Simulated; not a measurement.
# WFeBa2O6, a composed functional: a self-consistent calculation at fixed positions

Program: an electronic-structure code (development build), plane waves with its own PAW datasets. The cell matches entry 1531103 of the Crystallography Open Database, at 0.999 times its volume per atom.

## Input

Lengths are in Å, energies in eV and positions fractional. Keys for the starting density, mixing and convergence are left out.

```yaml
crystal:
  lattice:
    - [-2.87093881, 2.87093881, 4.05343697]
    - [2.87093881, -2.87093881, 4.05343697]
    - [2.87093881, 2.87093881, -4.05343697]
  atoms:
    - { symbol: W, position: [0.0, 0.0, 0.0] }
    - { symbol: Fe, position: [0.5, 0.5, 0.0] }
    - { symbol: Ba, position: [0.75, 0.25, 0.5] }
    - { symbol: Ba, position: [0.25, 0.75, 0.5] }
    - { symbol: O, position: [0.24, 0.238, 0.478] }
    - { symbol: O, position: [0.238, 0.76, 0.998] }
    - { symbol: O, position: [0.76, 0.762, 0.522] }
    - { symbol: O, position: [0.762, 0.24, 0.002] }
    - { symbol: O, position: [0.236, 0.236, 0.0] }
    - { symbol: O, position: [0.764, 0.764, 0.0] }
kpoints:
  mp_grid: { grid: [4, 4, 5], shift: [0.5, 0.5, 0.0] }
magnetization:
  spin_polarized: false
scf:
  occupations: { method: fermi_dirac }
  lower_state_search: "off"
hamiltonian:
  pseudopotentials: { kind: paw }
  xc:
    exchange: { pbe: { weight: 1.0, kappa: 0.804, mu: 0.1254 } }
    correlation: lyp
basis:
  ecutwfc: 420
```

## Result

- Free energy: -29746.7603 eV per cell, -2974.6760 eV per atom (its zero depends on the PAW datasets)
- Energy extrapolated to zero smearing: -29746.7280 eV per cell
- Valence electrons: 86
- k-points at the start of the run: 40
- Spin: not polarised

Electrons near each atom are the smooth valence density's integral over a sphere (radii in Å: W 1.40, Fe 1.40, Ba 1.40, O 0.95). The spheres may overlap, only waves up to 11 Å⁻¹ are summed, and the values aren't ionic charges.

| Atom | Electrons |
|---|---|
| W 1 | 13.48 |
| Fe 2 | 15.57 |
| Ba 3 | 7.41 |
| Ba 4 | 7.41 |
| O 5 | 5.71 |
| O 6 | 5.71 |
| O 7 | 5.71 |
| O 8 | 5.71 |
| O 9 | 5.72 |
| O 10 | 5.72 |

Long-wave Fourier components of the smooth valence density, as its integral over the cell times exp(-iG·r), in electrons:

| h k l | d, Å | Re | Im |
|---|---|---|---|
| 0 1 0 | 4.686 | -0.98 | 0.00 |
| 0 1 -1 | 4.686 | -0.98 | 0.00 |
| 1 0 0 | 4.686 | -0.98 | 0.00 |
| 1 0 -1 | 4.686 | -0.98 | 0.00 |
| 0 0 1 | 4.060 | 22.1 | 0.00 |
| 1 -1 0 | 4.060 | 22.1 | 0.00 |
| 1 1 -1 | 4.053 | 22.2 | 0.00 |
| 1 -1 1 | 2.871 | 15.6 | 0.00 |
| 1 -1 -1 | 2.871 | 15.6 | 0.00 |
| 0 2 -1 | 2.869 | 15.6 | 0.00 |
| 1 1 0 | 2.869 | 15.6 | 0.00 |
| 1 1 -2 | 2.869 | 15.6 | 0.00 |
| 2 0 -1 | 2.869 | 15.6 | 0.00 |
| 0 1 1 | 2.448 | -5.05 | 0.00 |

This state isn't known to be the ground state.
